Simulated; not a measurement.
# O2HfCr, a composed functional: a self-consistent calculation at fixed positions

Program: an electronic-structure code (development build), plane waves with its own PAW datasets. The cell is a known structure type with other elements put in, then strained and with its atoms displaced. It was generated, and needn't be a real material.

## Input

Lengths are in Å, energies in eV and positions fractional. Keys for the starting density, mixing and convergence are left out.

```yaml
crystal:
  lattice:
    - [3.050353, 0.063598, 0.027649]
    - [-1.470099, 2.660932, -0.058776]
    - [0.00913, -1.881218, 5.108418]
  atoms:
    - { symbol: O, position: [0.227443, 0.444889, 0.726571], spin: 0.0 }
    - { symbol: O, position: [0.775932, 0.53734, 0.297064], spin: 0.0 }
    - { symbol: Hf, position: [0.968689, 0.993014, 0.004323], spin: 0.0 }
    - { symbol: Cr, position: [0.505759, 0.968267, 0.492034], spin: 3.0 }
kpoints:
  mp_grid: { grid: [7, 7, 4], shift: [0, 0, 0] }
magnetization:
  spin_polarized: true
scf:
  occupations: { method: fermi_dirac, width: 0.0141 }
hamiltonian:
  pseudopotentials: { kind: paw }
  xc:
    exchange: pbe
    correlation: pbe
    exx: { coeff: 0.146, omega: 0.268 }
basis:
  ecutwfc: 420
```

## Result

- Free energy: -20234.4105 eV per cell, -5058.6026 eV per atom (its zero depends on the PAW datasets)
- Energy extrapolated to zero smearing: -20234.4100 eV per cell
- Valence electrons: 52
- k-points at the start of the run: 99
- Spin: collinear
- Total spin moment of the cell: about 3.5 μB

Electrons near each atom are the smooth valence density's integral over a sphere (radii in Å: O 0.95, Hf 1.40, Cr 1.40). The spheres may overlap, only waves up to 11 Å⁻¹ are summed, and the values aren't ionic charges. The spin moments are the program's own, from other spheres that don't overlap.

| Atom | Electrons | Spin moment, μB |
|---|---|---|
| O 1 | 5.79 | 0.06 |
| O 2 | 5.84 | 0.07 |
| Hf 3 | 24.31 | -0.05 |
| Cr 4 | 13.91 | 2.76 |

Long-wave Fourier components of the smooth valence density, as its integral over the cell times exp(-iG·r), in electrons:

| h k l | d, Å | Re | Im |
|---|---|---|---|
| 0 0 1 | 5.076 | 7.89 | -1.02 |
| 0 1 -1 | 2.664 | 6.76 | -0.23 |
| 1 0 0 | 2.659 | 8.17 | 3.42 |
| 1 -1 0 | 2.554 | 8.07 | 4.28 |
| 1 0 -1 | 2.546 | 15.5 | 2.18 |
| 0 0 2 | 2.538 | 16.8 | 1.05 |
| 0 1 0 | 2.509 | 15.9 | 1.92 |
| 1 -1 1 | 2.490 | 15.4 | 1.47 |
| 0 1 -2 | 2.233 | 27.7 | 3.47 |
| 1 0 1 | 2.203 | 27.1 | 1.84 |
| 1 -1 -1 | 2.118 | 25.7 | 0.31 |
| 1 0 -2 | 2.021 | 6.97 | 4.24 |
| 1 -1 2 | 2.013 | 7.36 | 1.73 |
| 0 1 1 | 1.983 | 8.52 | -1.53 |

This state isn't known to be the ground state.
